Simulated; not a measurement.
# AlH3, a composed functional: a self-consistent calculation at fixed positions

Program: an electronic-structure code (development build), plane waves with its own PAW datasets. The system is an isolated atom, molecule or cluster in a periodic box.

## Input

Lengths are in Å, energies in eV and positions fractional. Keys for the starting density, mixing and convergence are left out.

```yaml
crystal:
  lattice:
    - [13.7398, 0.0, 0.0]
    - [0.0, 13.7398, 0.0]
    - [0.0, 0.0, 13.7398]
  atoms:
    - { symbol: Al, position: [0.5, 0.5, 0.5] }
    - { symbol: H, position: [0.59993222, 0.5, 0.5] }
    - { symbol: H, position: [0.45003389, 0.586543841, 0.5] }
    - { symbol: H, position: [0.45003389, 0.413456159, 0.5] }
kpoints:
  mp_grid: { grid: [1, 1, 1], shift: [0, 0, 0] }
magnetization:
  spin_polarized: false
scf:
  occupations: { method: gaussian, width: 0.1727 }
hamiltonian:
  pseudopotentials: { kind: paw }
  xc: { exchange: pbe, correlation: pbe, exx: { coeff: 0.272 } }
basis:
  ecutwfc: 420
```

## Result

- Free energy: -583.2352 eV per cell, -145.8088 eV per atom (its zero depends on the PAW datasets)
- Valence electrons: 6
- k-points at the start of the run: 1
- Spin: not polarised

Electrons near each atom are the smooth valence density's integral over a sphere (radii in Å: Al 1.40, H 0.66). The spheres may overlap, only waves up to 11 Å⁻¹ are summed, and the values aren't ionic charges.

| Atom | Electrons |
|---|---|
| Al 1 | 2.98 |
| H 2 | 0.79 |
| H 3 | 0.79 |
| H 4 | 0.79 |

Long-wave Fourier components of the smooth valence density, as its integral over the cell times exp(-iG·r), in electrons:

| h k l | d, Å | Re | Im |
|---|---|---|---|
| 0 0 1 | 13.740 | -5.80 | 0.00 |
| 0 1 0 | 13.740 | -5.39 | 0.00 |
| 1 0 0 | 13.740 | -5.39 | -0.04 |
| 0 1 1 | 9.716 | 5.21 | 0.00 |
| 0 1 -1 | 9.716 | 5.21 | 0.00 |
| 1 0 1 | 9.716 | 5.21 | 0.04 |
| 1 0 -1 | 9.716 | 5.21 | 0.04 |
| 1 1 0 | 9.716 | 4.83 | -0.07 |
| 1 -1 0 | 9.716 | 4.83 | -0.07 |
| 1 1 1 | 7.933 | -4.67 | 0.07 |
| 1 1 -1 | 7.933 | -4.67 | 0.07 |
| 1 -1 1 | 7.933 | -4.67 | 0.07 |
| 1 -1 -1 | 7.933 | -4.67 | 0.07 |
| 0 0 2 | 6.870 | 5.26 | 0.00 |

This state isn't known to be the ground state.
